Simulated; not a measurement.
# BSc2Si2, r2SCANh: a self-consistent calculation at fixed positions

Program: an electronic-structure code (development build), plane waves with its own PAW datasets. The cell is a known structure type with other elements put in, at an estimated volume, with no exact symmetry. It was generated, and needn't be a real material.

## Input

Lengths are in Å, energies in eV and positions fractional. Keys for the starting density, mixing and convergence are left out.

```yaml
crystal:
  lattice:
    - [-0.01152233, 3.65607417, -0.01710738]
    - [3.64351695, -0.01152233, -0.02104215]
    - [1.8497629, 1.84972827, -5.8115923]
  atoms:
    - { symbol: B, position: [0.984635, 0.016092, 0.001733] }
    - { symbol: Sc, position: [0.344726, 0.369283, 0.303775] }
    - { symbol: Sc, position: [0.671152, 0.66521, 0.697884] }
    - { symbol: Si, position: [0.164024, 0.152938, 0.707897] }
    - { symbol: Si, position: [0.866032, 0.854745, 0.260942] }
kpoints:
  mp_grid: { grid: [3, 3, 2], shift: [0, 0, 0] }
magnetization:
  spin_polarized: false
scf:
  occupations: { method: fermi_dirac }
hamiltonian:
  pseudopotentials: { kind: paw }
  xc: r2scanh
basis:
  ecutwfc: 500
```

## Result

The hybrid ran on the mesh above. Its free energy and density were then corrected to a 5×5×3 mesh, by adding the change that an r2SCAN run showed between the two meshes.

- Free energy: -5711.9514 eV per cell, -1142.3903 eV per atom (its zero depends on the PAW datasets)
- Valence electrons: 33
- k-points at the start of the run: 10
- Spin: not polarised

Electrons near each atom are the smooth valence density's integral over a sphere (radii in Å: B 1.15, Sc 1.40, Si 1.40). The spheres may overlap, only waves up to 11 Å⁻¹ are summed, and the values aren't ionic charges.

| Atom | Electrons |
|---|---|
| B 1 | 3.52 |
| Sc 2 | 9.85 |
| Sc 3 | 9.75 |
| Si 4 | 4.26 |
| Si 5 | 4.49 |

Long-wave Fourier components of the smooth valence density, as its integral over the cell times exp(-iG·r), in electrons:

| h k l | d, Å | Re | Im |
|---|---|---|---|
| 0 0 1 | 5.792 | -4.61 | -0.10 |
| 1 0 1 | 3.496 | -4.84 | 0.68 |
| 0 1 1 | 3.487 | -3.71 | 0.89 |
| 1 0 0 | 3.477 | -3.47 | 0.35 |
| 0 1 0 | 3.464 | -4.58 | 0.68 |
| 0 0 2 | 2.896 | -10.1 | -0.41 |
| 1 0 2 | 2.667 | 10.7 | -0.74 |
| 0 1 2 | 2.666 | 10.9 | -1.73 |
| 1 0 -1 | 2.642 | 10.9 | -0.07 |
| 0 1 -1 | 2.635 | 10.6 | -1.01 |
| 1 -1 0 | 2.589 | 13.4 | 0.75 |
| 1 1 1 | 2.572 | 13.1 | -1.79 |
| 1 -1 -1 | 2.365 | -3.36 | -0.02 |
| 1 1 2 | 2.364 | -1.83 | 0.38 |

This state isn't known to be the ground state.
